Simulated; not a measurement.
# Co4Cr8, a composed functional: a self-consistent calculation at fixed positions

Program: an electronic-structure code (development build), plane waves with its own PAW datasets. The cell is strained, with displaced atoms. It was generated, and needn't be a real material.

## Input

Lengths are in Å, energies in eV and positions fractional. Keys for the starting density, mixing and convergence are left out.

```yaml
crystal:
  lattice:
    - [-8.776025, 4.113697, 4.406422]
    - [4.220839, -0.141525, 4.2136]
    - [4.272175, 4.074882, -0.192861]
  atoms:
    - { symbol: Co, position: [0.979206, 0.99485, 0.012299] }
    - { symbol: Co, position: [0.500849, 0.550011, 0.423994] }
    - { symbol: Co, position: [0.1471, 0.402535, 0.352499] }
    - { symbol: Co, position: [0.616789, 0.877682, 0.900234] }
    - { symbol: Cr, position: [0.294582, 0.923965, 0.97893] }
    - { symbol: Cr, position: [0.802092, 0.35026, 0.503635] }
    - { symbol: Cr, position: [0.063508, 0.685501, 0.725785] }
    - { symbol: Cr, position: [0.542899, 0.210771, 0.179632] }
    - { symbol: Cr, position: [0.319364, 0.896803, 0.513627] }
    - { symbol: Cr, position: [0.813141, 0.501446, 0.883493] }
    - { symbol: Cr, position: [0.332408, 0.448109, 0.975866] }
    - { symbol: Cr, position: [0.829094, 0.940762, 0.496428] }
kpoints:
  mp_grid: { grid: [2, 4, 4], shift: [0.0, 0.0, 0.5] }
magnetization:
  spin_polarized: false
scf:
  occupations: { method: gaussian, width: 0.0171 }
  lower_state_search: "off"
hamiltonian:
  pseudopotentials: { kind: paw }
  xc: { exchange: r2scan, correlation: pbe }
basis:
  ecutwfc: 500
```

## Result

- Free energy: -47537.0190 eV per cell, -3961.4182 eV per atom (its zero depends on the PAW datasets)
- Energy extrapolated to zero smearing: -47537.0178 eV per cell
- Valence electrons: 180
- k-points at the start of the run: 16
- Spin: not polarised

Electrons near each atom are the smooth valence density's integral over a sphere (radii in Å: Co 1.39, Cr 1.40). The spheres may overlap, only waves up to 11 Å⁻¹ are summed, and the values aren't ionic charges.

| Atom | Electrons |
|---|---|
| Co 1 | 15.77 |
| Co 2 | 15.80 |
| Co 3 | 15.75 |
| Co 4 | 15.74 |
| Cr 5 | 12.73 |
| Cr 6 | 12.75 |
| Cr 7 | 12.68 |
| Cr 8 | 12.68 |
| Cr 9 | 12.65 |
| Cr 10 | 12.74 |
| Cr 11 | 12.73 |
| Cr 12 | 12.81 |

Long-wave Fourier components of the smooth valence density, as its integral over the cell times exp(-iG·r), in electrons:

| h k l | d, Å | Re | Im |
|---|---|---|---|
| 1 0 0 | 9.861 | -3.14 | -1.37 |
| 0 1 0 | 5.185 | -1.62 | 10.2 |
| 1 -1 -1 | 5.062 | -1.73 | 5.07 |
| 0 0 1 | 5.055 | 4.86 | 2.14 |
| 1 0 -1 | 5.012 | 8.49 | -19.5 |
| 1 -1 0 | 4.941 | -3.01 | 4.56 |
| 2 0 0 | 4.930 | -2.33 | 10.9 |
| 0 1 1 | 4.721 | -9.36 | 10.0 |
| 2 -1 -1 | 4.313 | -5.72 | -0.08 |
| 1 1 0 | 4.303 | 10.2 | 4.95 |
| 1 0 1 | 4.116 | -13.4 | 8.94 |
| 2 0 -1 | 4.047 | 16.8 | 8.59 |
| 2 -1 0 | 3.913 | 1.47 | 2.25 |
| 1 1 1 | 3.745 | -1.39 | 0.42 |

This state isn't known to be the ground state.
